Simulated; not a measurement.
# Bi2C4Hg2S2, a composed functional: a self-consistent calculation at fixed positions

Program: an electronic-structure code (development build), plane waves with its own PAW datasets. The cell is a known structure type with other elements put in, then strained and with its atoms displaced. It was generated, and needn't be a real material.

## Input

Lengths are in Å, energies in eV and positions fractional. Keys for the starting density, mixing and convergence are left out.

```yaml
crystal:
  lattice:
    - [3.622145, -0.013797, 0.003541]
    - [1.833296, -5.849951, -0.001639]
    - [-0.00767, -0.004584, -7.855224]
  atoms:
    - { symbol: Bi, position: [0.297626, 0.401355, 0.748136] }
    - { symbol: Bi, position: [0.700883, 0.602718, 0.244707] }
    - { symbol: C, position: [0.353097, 0.292514, 0.437394] }
    - { symbol: C, position: [0.64846, 0.701518, 0.93436] }
    - { symbol: C, position: [0.649824, 0.696361, 0.56624] }
    - { symbol: C, position: [0.346548, 0.291306, 0.059857] }
    - { symbol: Hg, position: [0.00336, 0.996142, 0.499793] }
    - { symbol: Hg, position: [0.003948, 0.991617, 0.997899] }
    - { symbol: S, position: [0.941489, 0.122124, 0.750557] }
    - { symbol: S, position: [0.064014, 0.866651, 0.25389] }
kpoints:
  mp_grid: { grid: [5, 3, 3], shift: [0.0, 0.0, 0.5] }
magnetization:
  spin_polarized: false
scf:
  occupations: { method: gaussian, width: 0.19 }
  lower_state_search: "off"
hamiltonian:
  pseudopotentials: { kind: paw }
  xc: { exchange: rpbe, correlation: lyp }
basis:
  ecutwfc: 420
```

## Result

- Free energy: -55213.6530 eV per cell, -5521.3653 eV per atom (its zero depends on the PAW datasets)
- Energy extrapolated to zero smearing: -55213.5883 eV per cell
- Valence electrons: 98
- k-points at the start of the run: 23
- Spin: not polarised

Electrons near each atom are the smooth valence density's integral over a sphere (radii in Å: Bi 1.40, C 1.06, Hg 1.40, S 1.32). The spheres may overlap, only waves up to 11 Å⁻¹ are summed, and the values aren't ionic charges.

| Atom | Electrons |
|---|---|
| Bi 1 | 12.90 |
| Bi 2 | 12.96 |
| C 3 | 3.25 |
| C 4 | 3.28 |
| C 5 | 3.25 |
| C 6 | 3.25 |
| Hg 7 | 19.23 |
| Hg 8 | 19.18 |
| S 9 | 6.33 |
| S 10 | 6.37 |

Long-wave Fourier components of the smooth valence density, as its integral over the cell times exp(-iG·r), in electrons:

| h k l | d, Å | Re | Im |
|---|---|---|---|
| 0 0 1 | 7.855 | 0.21 | 0.44 |
| 0 1 0 | 5.843 | 17.4 | 1.69 |
| 0 1 1 | 4.691 | 14.2 | 0.73 |
| 0 1 -1 | 4.686 | -14.5 | 0.62 |
| 0 0 2 | 3.928 | 10.7 | -0.19 |
| 1 1 0 | 3.467 | 21.3 | 0.38 |
| 1 0 0 | 3.452 | 21.9 | -0.77 |
| 0 1 2 | 3.261 | 34.3 | 1.60 |
| 0 1 -2 | 3.258 | 34.0 | -0.68 |
| 1 1 -1 | 3.174 | 10.1 | -0.43 |
| 1 1 1 | 3.170 | -10.6 | 0.23 |
| 1 0 -1 | 3.163 | -10.7 | 0.10 |
| 1 0 1 | 3.158 | 10.5 | 0.44 |
| 0 2 0 | 2.921 | 21.2 | 1.30 |

This state isn't known to be the ground state.
